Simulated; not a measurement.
# YCl6LiK2, a composed functional: a self-consistent calculation at fixed positions

Program: an electronic-structure code (development build), plane waves with its own PAW datasets. The cell is a known structure type with other elements put in, at an estimated volume, with no exact symmetry. It was generated, and needn't be a real material.

## Input

Lengths are in Å, energies in eV and positions fractional. Keys for the starting density, mixing and convergence are left out.

```yaml
crystal:
  lattice:
    - [0.00334831, 5.0533848, 5.01012583]
    - [5.09609157, -0.0067669, 5.02024004]
    - [5.11274477, 5.08015221, -0.0234201]
  atoms:
    - { symbol: "Y", position: [4.1e-05, 0.999101, 0.99975] }
    - { symbol: Cl, position: [0.742034, 0.245599, 0.260357] }
    - { symbol: Cl, position: [0.246777, 0.745374, 0.257081] }
    - { symbol: Cl, position: [0.250925, 0.749749, 0.750781] }
    - { symbol: Cl, position: [0.754001, 0.246382, 0.751742] }
    - { symbol: Cl, position: [0.254774, 0.248011, 0.749274] }
    - { symbol: Cl, position: [0.747212, 0.749088, 0.253445] }
    - { symbol: Li, position: [0.498128, 0.497226, 0.49887] }
    - { symbol: K, position: [0.25135, 0.246955, 0.248858] }
    - { symbol: K, position: [0.74323, 0.759278, 0.747316] }
kpoints:
  mp_grid: { grid: [3, 3, 3], shift: [0.5, 0.5, 0.0] }
magnetization:
  spin_polarized: false
scf:
  occupations: { method: fermi_dirac }
  lower_state_search: "off"
hamiltonian:
  pseudopotentials: { kind: paw }
  xc: { exchange: rpbe, correlation: pbe }
basis:
  ecutwfc: 420
```

## Result

- Free energy: -13664.9968 eV per cell, -1366.4997 eV per atom (its zero depends on the PAW datasets)
- Energy extrapolated to zero smearing: -13664.9968 eV per cell
- Valence electrons: 74
- k-points at the start of the run: 14
- Spin: not polarised

Electrons near each atom are the smooth valence density's integral over a sphere (radii in Å: Y 1.40, Cl 1.28, Li 1.40, K 1.40). The spheres may overlap, only waves up to 11 Å⁻¹ are summed, and the values aren't ionic charges.

| Atom | Electrons |
|---|---|
| Y 1 | 9.01 |
| Cl 2 | 6.29 |
| Cl 3 | 6.30 |
| Cl 4 | 6.30 |
| Cl 5 | 6.31 |
| Cl 6 | 6.31 |
| Cl 7 | 6.31 |
| Li 8 | 2.69 |
| K 9 | 7.78 |
| K 10 | 7.78 |

Long-wave Fourier components of the smooth valence density, as its integral over the cell times exp(-iG·r), in electrons:

| h k l | d, Å | Re | Im |
|---|---|---|---|
| 0 0 1 | 5.876 | 5.36 | 0.00 |
| 0 1 0 | 5.850 | 6.87 | 0.00 |
| 1 1 1 | 5.840 | 6.17 | -0.04 |
| 1 0 0 | 5.835 | 5.41 | -0.04 |
| 0 1 1 | 5.103 | 7.62 | 0.44 |
| 1 0 1 | 5.070 | 7.60 | -0.32 |
| 1 1 0 | 5.027 | 7.52 | 0.79 |
| 1 1 2 | 3.604 | 11.0 | 0.86 |
| 1 -1 0 | 3.590 | 10.9 | 0.43 |
| 1 0 -1 | 3.586 | 10.9 | -0.25 |
| 0 1 -1 | 3.582 | 10.9 | -0.52 |
| 1 2 1 | 3.576 | 10.9 | 0.09 |
| 2 1 1 | 3.558 | 10.9 | 0.82 |
| 0 1 2 | 3.078 | 3.16 | -0.02 |

This state isn't known to be the ground state.
